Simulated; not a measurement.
# Pb2Ti2O6, r2SCAN: a self-consistent calculation at fixed positions

Program: an electronic-structure code (development build), plane waves with its own PAW datasets. The cell matches entry 2107534 of the Crystallography Open Database, at 0.966 times its volume per atom.

## Input

Lengths are in Å, energies in eV and positions fractional. Keys for the starting density, mixing and convergence are left out.

```yaml
crystal:
  lattice:
    - [3.92829083, 0.0, 0.0]
    - [0.0, 3.92829083, 0.0]
    - [0.0, 0.0, 7.85658166]
  atoms:
    - { symbol: Pb, position: [0.0, 0.0, 0.0] }
    - { symbol: Pb, position: [0.0, 0.0, 0.5] }
    - { symbol: Ti, position: [0.5, 0.5, 0.25] }
    - { symbol: Ti, position: [0.5, 0.5, 0.75] }
    - { symbol: O, position: [0.0, 0.5, 0.25] }
    - { symbol: O, position: [0.0, 0.5, 0.75] }
    - { symbol: O, position: [0.5, 0.0, 0.25] }
    - { symbol: O, position: [0.5, 0.0, 0.75] }
    - { symbol: O, position: [0.5, 0.5, 0.0] }
    - { symbol: O, position: [0.5, 0.5, 0.5] }
kpoints:
  mp_grid: { grid: [5, 5, 3], shift: [0.0, 0.0, 0.0] }
magnetization:
  spin_polarized: true
scf:
  occupations: { method: cold, width: 0.0148 }
hamiltonian:
  pseudopotentials: { kind: paw }
  xc: r2scan
basis:
  ecutwfc: 500
```

## Result

- Free energy: -32271.5194 eV per cell, -3227.1519 eV per atom (its zero depends on the PAW datasets)
- Energy extrapolated to zero smearing: -32271.5194 eV per cell
- Valence electrons: 88
- k-points at the start of the run: 12
- Spin: collinear, with every site's spin moment under 0.01 μB

Electrons near each atom are the smooth valence density's integral over a sphere (radii in Å: Pb 1.40, Ti 1.40, O 0.95). The spheres may overlap, only waves up to 11 Å⁻¹ are summed, and the values aren't ionic charges.

| Atom | Electrons |
|---|---|
| Pb 1 | 11.78 |
| Pb 2 | 11.78 |
| Ti 3 | 11.89 |
| Ti 4 | 11.89 |
| O 5 | 5.74 |
| O 6 | 5.74 |
| O 7 | 5.74 |
| O 8 | 5.74 |
| O 9 | 5.74 |
| O 10 | 5.74 |

Long-wave Fourier components of the smooth valence density, as its integral over the cell times exp(-iG·r), in electrons:

| h k l | d, Å | Re | Im |
|---|---|---|---|
| 0 0 2 | 3.928 | -8.70 | 0.00 |
| 0 1 0 | 3.928 | -8.70 | 0.00 |
| 1 0 0 | 3.928 | -8.70 | 0.00 |
| 0 1 2 | 2.778 | 18.5 | 0.00 |
| 0 1 -2 | 2.778 | 18.5 | 0.00 |
| 1 0 2 | 2.778 | 18.5 | 0.00 |
| 1 0 -2 | 2.778 | 18.5 | 0.00 |
| 1 1 0 | 2.778 | 18.5 | 0.00 |
| 1 -1 0 | 2.778 | 18.5 | 0.00 |
| 1 1 2 | 2.268 | 21.0 | 0.00 |
| 1 1 -2 | 2.268 | 21.0 | 0.00 |
| 1 -1 2 | 2.268 | 21.0 | 0.00 |
| 1 -1 -2 | 2.268 | 21.0 | 0.00 |
| 0 0 4 | 1.964 | 35.5 | 0.00 |

This state isn't known to be the ground state.
